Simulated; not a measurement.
# As2Mg2Na2, r2SCAN: a self-consistent calculation at fixed positions

Program: an electronic-structure code (development build), plane waves with its own PAW datasets. The cell matches entry 8103917 of the Crystallography Open Database, at 0.989 times its volume per atom.

## Input

Lengths are in Å, energies in eV and positions fractional. Keys for the starting density, mixing and convergence are left out.

```yaml
crystal:
  lattice:
    - [4.400172, 0.0, 0.0]
    - [0.0, 4.400172, 0.0]
    - [0.0, 0.0, 7.102835]
  atoms:
    - { symbol: As, position: [0.25, 0.25, 0.21441] }
    - { symbol: As, position: [0.75, 0.75, 0.78559] }
    - { symbol: Mg, position: [0.75, 0.25, 0.0] }
    - { symbol: Mg, position: [0.25, 0.75, 0.0] }
    - { symbol: Na, position: [0.25, 0.25, 0.63048] }
    - { symbol: Na, position: [0.75, 0.75, 0.36952] }
kpoints:
  mp_grid: { grid: [4, 4, 3], shift: [0.0, 0.0, 0.5] }
magnetization:
  spin_polarized: false
scf:
  occupations: { method: fermi_dirac }
  lower_state_search: "off"
hamiltonian:
  pseudopotentials: { kind: paw }
  xc: r2scan
basis:
  ecutwfc: 500
```

## Result

- Free energy: -16563.9148 eV per cell, -2760.6525 eV per atom (its zero depends on the PAW datasets)
- Energy extrapolated to zero smearing: -16563.9147 eV per cell
- Valence electrons: 68
- k-points at the start of the run: 12
- Spin: not polarised

Electrons near each atom are the smooth valence density's integral over a sphere (radii in Å: As 1.40, Mg 1.40, Na 1.40). The spheres may overlap, only waves up to 11 Å⁻¹ are summed, and the values aren't ionic charges.

| Atom | Electrons |
|---|---|
| As 1 | 14.20 |
| As 2 | 14.20 |
| Mg 3 | 9.03 |
| Mg 4 | 9.03 |
| Na 5 | 8.20 |
| Na 6 | 8.20 |

Long-wave Fourier components of the smooth valence density, as its integral over the cell times exp(-iG·r), in electrons:

| h k l | d, Å | Re | Im |
|---|---|---|---|
| 0 0 1 | 7.103 | 13.2 | 0.00 |
| 0 1 1 | 3.741 | -12.1 | 0.00 |
| 0 1 -1 | 3.741 | 12.1 | 0.00 |
| 1 0 1 | 3.741 | -12.1 | 0.00 |
| 1 0 -1 | 3.741 | 12.1 | 0.00 |
| 0 0 2 | 3.551 | -6.10 | 0.00 |
| 1 1 0 | 3.111 | -19.9 | 0.00 |
| 1 -1 0 | 3.111 | 19.9 | 0.00 |
| 1 1 1 | 2.850 | 18.4 | 0.00 |
| 1 1 -1 | 2.850 | 18.4 | 0.00 |
| 1 -1 1 | 2.850 | -18.4 | 0.00 |
| 1 -1 -1 | 2.850 | -18.4 | 0.00 |
| 0 1 2 | 2.764 | -21.1 | 0.00 |
| 0 1 -2 | 2.764 | 21.1 | 0.00 |

This state isn't known to be the ground state.
